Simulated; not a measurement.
# H8Cl2N4Zn, PBE: a self-consistent calculation at fixed positions

Program: an electronic-structure code (development build), plane waves with its own PAW datasets. The cell is strained, with displaced atoms. It was generated, and needn't be a real material.

## Input

Lengths are in Å, energies in eV and positions fractional. Keys for the starting density, mixing and convergence are left out.

```yaml
crystal:
  lattice:
    - [4.709968, 4.007437, 0.070356]
    - [4.498017, -3.766851, 0.058117]
    - [1.075727, 0.023443, -4.026614]
  atoms:
    - { symbol: H, position: [0.322204, 0.993542, 0.468557] }
    - { symbol: H, position: [0.993744, 0.666474, 0.537705] }
    - { symbol: H, position: [0.672001, 0.999125, 0.537343] }
    - { symbol: H, position: [0.998357, 0.314921, 0.463252] }
    - { symbol: Cl, position: [0.281102, 0.285807, 0.003977] }
    - { symbol: Cl, position: [0.712901, 0.704499, 0.996767] }
    - { symbol: "N", position: [0.23911, 0.848944, 0.625571] }
    - { symbol: "N", position: [0.145035, 0.764337, 0.3716] }
    - { symbol: "N", position: [0.763645, 0.140207, 0.370873] }
    - { symbol: "N", position: [0.851356, 0.237753, 0.636228] }
    - { symbol: H, position: [0.383821, 0.736265, 0.677021] }
    - { symbol: H, position: [0.267205, 0.622237, 0.322721] }
    - { symbol: H, position: [0.606045, 0.264637, 0.334352] }
    - { symbol: H, position: [0.735806, 0.387238, 0.672934] }
    - { symbol: Zn, position: [0.999221, 0.001806, 0.013507] }
kpoints:
  mp_grid: { grid: [3, 3, 5], shift: [0.5, 0.0, 0.0] }
magnetization:
  spin_polarized: false
scf:
  occupations: { method: fermi_dirac }
  lower_state_search: "off"
hamiltonian:
  pseudopotentials: { kind: paw }
  xc: pbe
basis:
  ecutwfc: 420
```

## Result

- Free energy: -7144.7417 eV per cell, -476.3161 eV per atom (its zero depends on the PAW datasets)
- Energy extrapolated to zero smearing: -7144.7417 eV per cell
- Valence electrons: 54
- k-points at the start of the run: 23
- Spin: not polarised

Electrons near each atom are the smooth valence density's integral over a sphere (radii in Å: H 0.66, Cl 1.28, N 1.02, Zn 1.40). The spheres may overlap, only waves up to 11 Å⁻¹ are summed, and the values aren't ionic charges.

| Atom | Electrons |
|---|---|
| H 1 | 0.82 |
| H 2 | 0.68 |
| H 3 | 0.78 |
| H 4 | 0.76 |
| Cl 5 | 6.21 |
| Cl 6 | 6.20 |
| N 7 | 5.32 |
| N 8 | 5.25 |
| N 9 | 5.17 |
| N 10 | 5.21 |
| H 11 | 0.90 |
| H 12 | 0.91 |
| H 13 | 0.77 |
| H 14 | 0.90 |
| Zn 15 | 11.44 |

Long-wave Fourier components of the smooth valence density, as its integral over the cell times exp(-iG·r), in electrons:

| h k l | d, Å | Re | Im |
|---|---|---|---|
| 1 0 0 | 6.015 | 13.8 | 0.05 |
| 0 1 0 | 5.711 | 13.4 | 0.01 |
| 1 1 0 | 4.460 | 15.4 | -0.42 |
| 0 0 1 | 4.041 | 4.63 | -0.70 |
| 1 -1 0 | 3.883 | 4.34 | 0.16 |
| 1 0 1 | 3.641 | 3.79 | -0.68 |
| 0 1 1 | 3.576 | 3.58 | -1.40 |
| 1 1 1 | 3.442 | 0.35 | -1.14 |
| 1 0 -1 | 3.126 | 3.48 | 0.85 |
| 0 1 -1 | 3.078 | 2.71 | 0.52 |
| 2 0 0 | 3.007 | -7.04 | -0.03 |
| 0 2 0 | 2.856 | -6.03 | -0.57 |
| 2 1 0 | 2.826 | 13.6 | 0.13 |
| 1 -1 -1 | 2.803 | 22.3 | 1.08 |

This state isn't known to be the ground state.
